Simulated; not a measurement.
# TlBr, HSE06: a self-consistent calculation at fixed positions

Program: an electronic-structure code (development build), plane waves with its own PAW datasets. The cell matches entry 9008793 of the Crystallography Open Database, at 1.006 times its volume per atom.

## Input

Lengths are in Å, energies in eV and positions fractional. Keys for the starting density, mixing and convergence are left out.

```yaml
crystal:
  lattice:
    - [3.97836107, 0.0, 0.0]
    - [0.0, 3.97836107, 0.0]
    - [0.0, 0.0, 3.97836107]
  atoms:
    - { symbol: Tl, position: [0.0, 0.0, 0.0] }
    - { symbol: Br, position: [0.5, 0.5, 0.5] }
kpoints:
  mp_grid: { grid: [2, 2, 2], shift: [0, 0, 0] }
magnetization:
  spin_polarized: false
scf:
  occupations: { method: fermi_dirac }
hamiltonian:
  pseudopotentials: { kind: paw }
  xc: hse06
basis:
  ecutwfc: 420
```

## Result

The hybrid ran on the mesh above. Its free energy and density were then corrected to a 5×5×5 mesh, by adding the change that a PBE run showed between the two meshes.

- Free energy: -14234.4269 eV per cell, -7117.2135 eV per atom (its zero depends on the PAW datasets)
- Valence electrons: 20
- k-points at the start of the run: 4
- Spin: not polarised

Electrons near each atom are the smooth valence density's integral over a sphere (radii in Å: Tl 1.40, Br 1.40). The spheres may overlap, only waves up to 11 Å⁻¹ are summed, and the values aren't ionic charges.

| Atom | Electrons |
|---|---|
| Tl 1 | 11.12 |
| Br 2 | 6.06 |

Long-wave Fourier components of the smooth valence density, as its integral over the cell times exp(-iG·r), in electrons:

| h k l | d, Å | Re | Im |
|---|---|---|---|
| 0 0 1 | 3.978 | 4.45 | 0.00 |
| 0 1 0 | 3.978 | 4.45 | 0.00 |
| 1 0 0 | 3.978 | 4.45 | 0.00 |
| 0 1 1 | 2.813 | 8.98 | 0.00 |
| 0 1 -1 | 2.813 | 8.98 | 0.00 |
| 1 0 1 | 2.813 | 8.98 | 0.00 |
| 1 0 -1 | 2.813 | 8.98 | 0.00 |
| 1 1 0 | 2.813 | 8.98 | 0.00 |
| 1 -1 0 | 2.813 | 8.98 | 0.00 |
| 1 1 1 | 2.297 | 3.59 | 0.00 |
| 1 1 -1 | 2.297 | 3.59 | 0.00 |
| 1 -1 1 | 2.297 | 3.59 | 0.00 |
| 1 -1 -1 | 2.297 | 3.59 | 0.00 |
| 0 0 2 | 1.989 | 4.52 | 0.00 |

This state isn't known to be the ground state.
